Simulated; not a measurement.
# CoSe4SnCu2, r2SCAN: a self-consistent calculation at fixed positions

Program: an electronic-structure code (development build), plane waves with its own PAW datasets. The cell is strained, with displaced atoms. It was generated, and needn't be a real material.

## Input

Lengths are in Å, energies in eV and positions fractional. Keys for the starting density, mixing and convergence are left out.

```yaml
crystal:
  lattice:
    - [0.019158, 5.756458, 0.076757]
    - [5.701797, 0.019158, 0.008166]
    - [2.852326, 2.81119, -5.64413]
  atoms:
    - { symbol: Co, position: [0.988157, 0.003753, 0.010231] }
    - { symbol: Se, position: [0.382449, 0.363909, 0.734612] }
    - { symbol: Se, position: [0.625025, 0.108405, 0.263966] }
    - { symbol: Se, position: [0.89274, 0.889014, 0.736617] }
    - { symbol: Se, position: [0.110851, 0.63609, 0.259187] }
    - { symbol: Sn, position: [0.502496, 0.503267, 0.004342] }
    - { symbol: Cu, position: [0.753339, 0.249443, 0.506772] }
    - { symbol: Cu, position: [0.250249, 0.749609, 0.502391] }
kpoints:
  mp_grid: { grid: [4, 4, 3], shift: [0.0, 0.5, 0.0] }
magnetization:
  spin_polarized: false
scf:
  occupations: { method: fermi_dirac }
  lower_state_search: "off"
hamiltonian:
  pseudopotentials: { kind: paw }
  xc: r2scan
basis:
  ecutwfc: 500
```

## Result

- Free energy: -46346.4092 eV per cell, -5793.3012 eV per atom (its zero depends on the PAW datasets)
- Energy extrapolated to zero smearing: -46346.2842 eV per cell
- Valence electrons: 133
- k-points at the start of the run: 24
- Spin: not polarised

Electrons near each atom are the smooth valence density's integral over a sphere (radii in Å: Co 1.39, Se 1.40, Sn 1.40, Cu 1.40). The spheres may overlap, only waves up to 11 Å⁻¹ are summed, and the values aren't ionic charges.

| Atom | Electrons |
|---|---|
| Co 1 | 16.38 |
| Se 2 | 15.09 |
| Se 3 | 15.14 |
| Se 4 | 15.10 |
| Se 5 | 15.10 |
| Sn 6 | 12.22 |
| Cu 7 | 18.54 |
| Cu 8 | 18.50 |

Long-wave Fourier components of the smooth valence density, as the integral over the cell of the density times exp(-iG·r), in electrons:

| h k l | d, Å | Re | Im |
|---|---|---|---|
| 0 0 1 | 5.685 | -12.5 | -0.33 |
| 1 0 0 | 5.191 | 5.68 | 1.52 |
| 0 1 0 | 5.102 | 7.20 | 0.05 |
| 0 1 1 | 5.091 | 7.26 | -0.49 |
| 1 0 1 | 5.080 | 5.09 | 0.22 |
| 1 1 1 | 4.064 | -8.22 | 0.06 |
| 1 -1 0 | 4.037 | -8.32 | -0.58 |
| 1 1 0 | 3.339 | 53.0 | 46.2 |
| 1 -1 -1 | 3.318 | 50.7 | -42.8 |
| 1 1 2 | 3.274 | 52.0 | -49.3 |
| 1 -1 1 | 3.266 | 52.5 | 44.5 |
| 1 0 -1 | 3.205 | 3.48 | 1.78 |
| 0 1 -1 | 3.160 | 1.06 | 0.91 |
| 0 1 2 | 3.152 | 0.88 | -0.86 |

This state isn't known to be the ground state. Spin polarisation was switched off, and a magnetic state may lie much lower.
